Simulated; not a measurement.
# Mg3NF3, a composed functional: a self-consistent calculation at fixed positions

Program: an electronic-structure code (development build), plane waves with its own PAW datasets. The cell is disordered. It was generated, and needn't be a real material.

## Input

Lengths are in Å, energies in eV and positions fractional. Keys for the starting density, mixing and convergence are left out.

```yaml
crystal:
  lattice:
    - [3.894308, -0.19809, -0.503869]
    - [-0.289658, 4.309093, 0.553666]
    - [-0.761894, -0.018371, 4.786037]
  atoms:
    - { symbol: Mg, position: [0.314323, 0.485042, 0.04005] }
    - { symbol: Mg, position: [0.617857, 0.051804, 0.877033] }
    - { symbol: Mg, position: [0.969133, 0.001779, 0.485096] }
    - { symbol: "N", position: [0.414685, 0.754028, 0.434405] }
    - { symbol: F, position: [0.853435, 0.403694, 0.183824] }
    - { symbol: F, position: [0.123351, 0.895074, 0.117347] }
    - { symbol: F, position: [0.83189, 0.542552, 0.692247] }
kpoints:
  mp_grid: { grid: [5, 4, 4], shift: [0.0, 0.0, 0.5] }
magnetization:
  spin_polarized: false
scf:
  occupations: { method: fermi_dirac }
  lower_state_search: "off"
hamiltonian:
  pseudopotentials: { kind: paw }
  xc:
    exchange: { pbe: { weight: 1.0, kappa: 1.173, mu: 0.1305 } }
    correlation: { pbe: { weight: 1.0, beta: 0.0827 } }
basis:
  ecutwfc: 420
```

## Result

- Free energy: -8506.5796 eV per cell, -1215.2257 eV per atom (its zero depends on the PAW datasets)
- Energy extrapolated to zero smearing: -8506.5662 eV per cell
- Valence electrons: 56
- k-points at the start of the run: 40
- Spin: not polarised

Electrons near each atom are the smooth valence density's integral over a sphere (radii in Å: Mg 1.40, N 1.02, F 0.96). The spheres may overlap, only waves up to 11 Å⁻¹ are summed, and the values aren't ionic charges.

| Atom | Electrons |
|---|---|
| Mg 1 | 9.25 |
| Mg 2 | 9.14 |
| Mg 3 | 9.24 |
| N 4 | 4.58 |
| F 5 | 6.75 |
| F 6 | 6.74 |
| F 7 | 6.69 |

Long-wave Fourier components of the smooth valence density, as its integral over the cell times exp(-iG·r), in electrons:

| h k l | d, Å | Re | Im |
|---|---|---|---|
| 0 0 1 | 4.626 | 6.59 | -2.72 |
| 0 1 0 | 4.294 | 1.56 | 2.60 |
| 1 0 0 | 3.753 | 6.27 | 3.36 |
| 1 0 -1 | 3.396 | 1.17 | 0.13 |
| 0 1 1 | 3.317 | -5.22 | -2.75 |
| 0 1 -1 | 3.001 | -6.80 | -6.82 |
| 1 -1 0 | 2.977 | -3.76 | 1.00 |
| 1 -1 -1 | 2.905 | -8.28 | 3.47 |
| 1 1 0 | 2.696 | 7.99 | 1.58 |
| 1 0 1 | 2.593 | -14.7 | -10.2 |
| 1 1 -1 | 2.474 | 1.61 | 19.8 |
| 0 0 2 | 2.313 | 7.47 | -4.65 |
| 1 0 -2 | 2.260 | 3.35 | 0.24 |
| 1 -1 1 | 2.232 | -6.20 | -0.83 |

This state isn't known to be the ground state.
